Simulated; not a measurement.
# FeSnAg2S4, PBE with spin-orbit coupling: a self-consistent calculation at fixed positions

Program: an electronic-structure code (development build), plane waves with its own PAW datasets. The cell is strained, with displaced atoms. It was generated, and needn't be a real material.

## Input

Lengths are in Å, energies in eV and positions fractional. Keys for the starting density, mixing and convergence are left out.

```yaml
crystal:
  lattice:
    - [-0.007569, 5.632142, -0.021597]
    - [5.803565, -0.007569, 0.071898]
    - [2.829357, 2.832905, -5.49232]
  atoms:
    - { symbol: Fe, position: [0.952819, 0.995675, 0.015958], spin: 4, spin_axis: [0.41628, 0.4168, -0.80808] }
    - { symbol: Sn, position: [0.490113, 0.483142, 0.976998] }
    - { symbol: Ag, position: [0.260849, 0.758679, 0.48734] }
    - { symbol: Ag, position: [0.755979, 0.237312, 0.503765] }
    - { symbol: S, position: [0.388738, 0.393052, 0.726529] }
    - { symbol: S, position: [0.614231, 0.132724, 0.257804] }
    - { symbol: S, position: [0.913211, 0.880713, 0.710411] }
    - { symbol: S, position: [0.136102, 0.642865, 0.261657] }
kpoints:
  mp_grid: { grid: [4, 4, 3], shift: [0.0, 0.0, 0.0] }
magnetization:
  noncollinear: true
  spin_orbit: true
scf:
  occupations: { method: fermi_dirac }
hamiltonian:
  pseudopotentials: { kind: paw_fr }
  xc: pbe
basis:
  ecutwfc: 420
```

## Result

- Free energy: -29301.2398 eV per cell, -3662.6550 eV per atom (its zero depends on the PAW datasets)
- Energy extrapolated to zero smearing: -29301.1953 eV per cell
- Valence electrons: 92
- k-points at the start of the run: 48
- Spin: spinor wavefunctions
- Total spin moment of the cell: about (3.8, -1.0, -0.9) μB

Electrons near each atom are the smooth valence density's integral over a sphere (radii in Å: Fe 1.40, Sn 1.40, Ag 1.40, S 1.32). The spheres may overlap, only waves up to 11 Å⁻¹ are summed, and the values aren't ionic charges. The spin moments are the program's own, under a smooth weight round each atom that overlaps its neighbours', so an atom can show some of a neighbour's spin and they needn't add up to the total.

| Atom | Electrons | Spin moment (x, y, z), μB |
|---|---|---|
| Fe 1 | 15.05 | 2.99, -0.78, -0.69 |
| Sn 2 | 12.31 | 0.01, 0.00, 0.00 |
| Ag 3 | 18.50 | 0.05, -0.01, -0.01 |
| Ag 4 | 18.22 | 0.04, -0.01, -0.01 |
| S 5 | 5.52 | 0.05, -0.01, -0.01 |
| S 6 | 5.48 | 0.09, -0.02, -0.02 |
| S 7 | 5.46 | 0.07, -0.02, -0.02 |
| S 8 | 5.40 | 0.06, -0.02, -0.01 |

Long-wave Fourier components of the smooth valence density, as its integral over the cell times exp(-iG·r), in electrons:

| h k l | d, Å | Re | Im |
|---|---|---|---|
| 0 0 1 | 5.516 | -10.1 | -0.88 |
| 0 1 0 | 5.189 | 5.01 | -0.29 |
| 0 1 1 | 5.084 | 2.35 | -4.67 |
| 1 0 1 | 5.032 | 1.25 | 1.15 |
| 1 0 0 | 5.001 | 1.72 | 2.42 |
| 1 -1 0 | 4.046 | -7.51 | 3.70 |
| 1 1 1 | 4.036 | -7.98 | 5.51 |
| 1 -1 1 | 3.299 | 46.3 | 14.0 |
| 1 1 0 | 3.276 | 48.3 | 16.0 |
| 1 1 2 | 3.239 | 45.7 | -6.06 |
| 1 -1 -1 | 3.228 | 44.9 | -11.3 |
| 0 1 -1 | 3.142 | -0.07 | 1.93 |
| 1 0 2 | 3.090 | 6.53 | -1.46 |
| 0 1 2 | 3.072 | 3.21 | -5.77 |

This state isn't known to be the ground state.
